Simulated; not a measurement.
# Ir2Na4O4, PBE: a self-consistent calculation at fixed positions

Program: an electronic-structure code (development build), plane waves with its own PAW datasets. The cell is a known structure type with other elements put in, then strained and with its atoms displaced. It was generated, and needn't be a real material.

## Input

Lengths are in Å, energies in eV and positions fractional. Keys for the starting density, mixing and convergence are left out.

```yaml
crystal:
  lattice:
    - [2.946143, -0.064471, 0.032083]
    - [1.588982, -5.419463, 0.080838]
    - [-0.094201, 0.105822, -8.473572]
  atoms:
    - { symbol: Ir, position: [0.10236, 0.768716, 0.006964] }
    - { symbol: Ir, position: [0.851857, 0.251082, 0.51747] }
    - { symbol: Na, position: [0.39704, 0.179876, 0.130428] }
    - { symbol: Na, position: [0.59324, 0.782209, 0.666309] }
    - { symbol: Na, position: [0.101326, 0.730398, 0.328257] }
    - { symbol: Na, position: [0.831894, 0.299824, 0.839043] }
    - { symbol: O, position: [0.511502, 0.055937, 0.402037] }
    - { symbol: O, position: [0.578824, 0.947446, 0.897247] }
    - { symbol: O, position: [0.313472, 0.409793, 0.608119] }
    - { symbol: O, position: [0.748295, 0.579598, 0.094673] }
kpoints:
  mp_grid: { grid: [6, 4, 2], shift: [0.0, 0.5, 0.5] }
magnetization:
  spin_polarized: false
scf:
  occupations: { method: fermi_dirac }
  lower_state_search: "off"
hamiltonian:
  pseudopotentials: { kind: paw }
  xc: pbe
basis:
  ecutwfc: 420
```

## Result

- Free energy: -32082.7100 eV per cell, -3208.2710 eV per atom (its zero depends on the PAW datasets)
- Energy extrapolated to zero smearing: -32082.5699 eV per cell
- Valence electrons: 94
- k-points at the start of the run: 24
- Spin: not polarised

Electrons near each atom are the smooth valence density's integral over a sphere (radii in Å: Ir 1.40, Na 1.40, O 0.95). The spheres may overlap, only waves up to 11 Å⁻¹ are summed, and the values aren't ionic charges.

| Atom | Electrons |
|---|---|
| Ir 1 | 16.75 |
| Ir 2 | 16.85 |
| Na 3 | 8.45 |
| Na 4 | 8.44 |
| Na 5 | 8.44 |
| Na 6 | 8.42 |
| O 7 | 5.70 |
| O 8 | 5.80 |
| O 9 | 5.89 |
| O 10 | 5.76 |

Long-wave Fourier components of the smooth valence density, as its integral over the cell times exp(-iG·r), in electrons:

| h k l | d, Å | Re | Im |
|---|---|---|---|
| 0 0 1 | 8.470 | 2.32 | 2.40 |
| 0 1 0 | 5.382 | 4.16 | 0.42 |
| 0 1 -1 | 4.593 | -2.66 | 20.1 |
| 0 1 1 | 4.495 | 6.31 | 15.2 |
| 0 0 2 | 4.235 | 19.6 | -4.88 |
| 0 1 -2 | 3.368 | 3.93 | -12.9 |
| 0 1 2 | 3.290 | 0.09 | 5.65 |
| 1 1 0 | 2.871 | 0.45 | 3.37 |
| 0 0 3 | 2.823 | 2.54 | -1.47 |
| 1 0 0 | 2.809 | 1.23 | 6.04 |
| 1 1 -1 | 2.742 | -14.7 | 2.08 |
| 1 1 1 | 2.697 | 8.72 | 6.05 |
| 0 2 0 | 2.691 | -27.8 | 2.10 |
| 1 0 -1 | 2.677 | 13.0 | -1.16 |

This state isn't known to be the ground state.
